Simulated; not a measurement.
# S2TlCo2, r2SCAN: a self-consistent calculation at fixed positions

Program: an electronic-structure code (development build), plane waves with its own PAW datasets. The cell matches entry 1524706 of the Crystallography Open Database, at 1.006 times its volume per atom.

## Input

Lengths are in Å, energies in eV and positions fractional. Keys for the starting density, mixing and convergence are left out.

```yaml
crystal:
  lattice:
    - [0.0, 3.748099, 0.0]
    - [3.748099, 0.0, 0.0]
    - [1.87405, 1.87405, -6.490294]
  atoms:
    - { symbol: S, position: [0.3474, 0.3474, 0.3052] }
    - { symbol: S, position: [0.6526, 0.6526, 0.6948] }
    - { symbol: Tl, position: [0.0, 0.0, 0.0] }
    - { symbol: Co, position: [0.75, 0.25, 0.5] }
    - { symbol: Co, position: [0.25, 0.75, 0.5] }
kpoints:
  mp_grid: { grid: [5, 5, 3], shift: [0.0, 0.0, 0.5] }
magnetization:
  spin_polarized: false
scf:
  occupations: { method: fermi_dirac, width: 0.0659 }
  lower_state_search: "off"
hamiltonian:
  pseudopotentials: { kind: paw }
  xc: r2scan
basis:
  ecutwfc: 500
```

## Result

- Free energy: -23534.5920 eV per cell, -4706.9184 eV per atom (its zero depends on the PAW datasets)
- Energy extrapolated to zero smearing: -23534.5426 eV per cell
- Valence electrons: 59
- k-points at the start of the run: 24
- Spin: not polarised

Electrons near each atom are the smooth valence density's integral over a sphere (radii in Å: S 1.32, Tl 1.40, Co 1.39). The spheres may overlap, only waves up to 11 Å⁻¹ are summed, and the values aren't ionic charges.

| Atom | Electrons |
|---|---|
| S 1 | 5.52 |
| S 2 | 5.52 |
| Tl 3 | 11.20 |
| Co 4 | 17.09 |
| Co 5 | 17.09 |

Long-wave Fourier components of the smooth valence density, as its integral over the cell times exp(-iG·r), in electrons:

| h k l | d, Å | Re | Im |
|---|---|---|---|
| 0 0 1 | 6.490 | -23.9 | 0.00 |
| 0 1 0 | 3.601 | 4.30 | 0.00 |
| 1 0 0 | 3.601 | 4.30 | 0.00 |
| 0 1 1 | 3.601 | 4.30 | 0.00 |
| 1 0 1 | 3.601 | 4.30 | 0.00 |
| 0 0 2 | 3.245 | 29.1 | 0.00 |
| 0 1 2 | 2.833 | 11.0 | 0.00 |
| 0 1 -1 | 2.833 | 11.0 | 0.00 |
| 1 0 2 | 2.833 | 11.0 | 0.00 |
| 1 0 -1 | 2.833 | 11.0 | 0.00 |
| 1 1 1 | 2.650 | -13.5 | 0.00 |
| 1 -1 0 | 2.650 | -13.5 | 0.00 |
| 1 1 0 | 2.454 | 26.7 | 0.00 |
| 1 1 2 | 2.454 | 26.7 | 0.00 |

This state isn't known to be the ground state.
